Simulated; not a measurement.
# I2Pt2O8, a composed functional: a self-consistent calculation at fixed positions

Program: an electronic-structure code (development build), plane waves with its own PAW datasets. The cell is a known structure type with other elements put in, then strained and with its atoms displaced. It was generated, and needn't be a real material.

## Input

Lengths are in Å, energies in eV and positions fractional. Keys for the starting density, mixing and convergence are left out.

```yaml
crystal:
  lattice:
    - [5.528771, 0.001096, 0.004765]
    - [0.001319, 6.649194, -0.00153]
    - [-0.003093, -0.001331, 5.766432]
  atoms:
    - { symbol: I, position: [2.4e-05, 0.190841, 0.253347] }
    - { symbol: I, position: [0.005377, 0.817777, 0.744223] }
    - { symbol: Pt, position: [0.500763, 0.323601, 0.750518] }
    - { symbol: Pt, position: [0.490751, 0.677823, 0.249013] }
    - { symbol: O, position: [0.214912, 0.102496, 0.579838] }
    - { symbol: O, position: [0.790384, 0.10153, 0.91843] }
    - { symbol: O, position: [0.780086, 0.898919, 0.416685] }
    - { symbol: O, position: [0.216944, 0.90715, 0.093371] }
    - { symbol: O, position: [0.263958, 0.391021, 0.092838] }
    - { symbol: O, position: [0.734242, 0.39344, 0.410669] }
    - { symbol: O, position: [0.741471, 0.601229, 0.902219] }
    - { symbol: O, position: [0.257185, 0.607126, 0.594758] }
kpoints:
  mp_grid: { grid: [3, 3, 3], shift: [0.0, 0.0, 0.0] }
magnetization:
  spin_polarized: false
scf:
  occupations: { method: cold, width: 0.2978 }
  lower_state_search: "off"
hamiltonian:
  pseudopotentials: { kind: paw }
  xc:
    exchange: { pbe: { weight: 1.0, kappa: 1.241, mu: 0.2503 } }
    correlation: lyp
basis:
  ecutwfc: 420
```

## Result

- Free energy: -44780.5016 eV per cell, -3731.7085 eV per atom (its zero depends on the PAW datasets)
- Energy extrapolated to zero smearing: -44780.5576 eV per cell
- Valence electrons: 118
- k-points at the start of the run: 14
- Spin: not polarised

Electrons near each atom are the smooth valence density's integral over a sphere (radii in Å: I 1.40, Pt 1.40, O 0.95). The spheres may overlap, only waves up to 11 Å⁻¹ are summed, and the values aren't ionic charges.

| Atom | Electrons |
|---|---|
| I 1 | 14.64 |
| I 2 | 14.63 |
| Pt 3 | 16.26 |
| Pt 4 | 16.26 |
| O 5 | 5.43 |
| O 6 | 5.41 |
| O 7 | 5.41 |
| O 8 | 5.41 |
| O 9 | 5.42 |
| O 10 | 5.42 |
| O 11 | 5.39 |
| O 12 | 5.43 |

Long-wave Fourier components of the smooth valence density, as its integral over the cell times exp(-iG·r), in electrons:

| h k l | d, Å | Re | Im |
|---|---|---|---|
| 0 1 0 | 6.649 | -2.06 | -0.74 |
| 0 0 1 | 5.766 | -0.98 | -0.16 |
| 1 0 0 | 5.529 | 0.68 | -1.28 |
| 0 1 -1 | 4.357 | -0.98 | -0.30 |
| 0 1 1 | 4.355 | 0.35 | -0.81 |
| 1 1 0 | 4.252 | 27.1 | -0.46 |
| 1 -1 0 | 4.250 | 25.2 | 0.11 |
| 1 0 1 | 3.991 | -1.49 | 0.33 |
| 1 0 -1 | 3.990 | 0.29 | -0.29 |
| 1 1 -1 | 3.422 | 38.6 | -0.67 |
| 1 -1 1 | 3.422 | 40.1 | 0.98 |
| 1 1 1 | 3.422 | -39.5 | 0.10 |
| 1 -1 -1 | 3.421 | -39.4 | -0.38 |
| 0 2 0 | 3.325 | -18.6 | 0.83 |

This state isn't known to be the ground state.
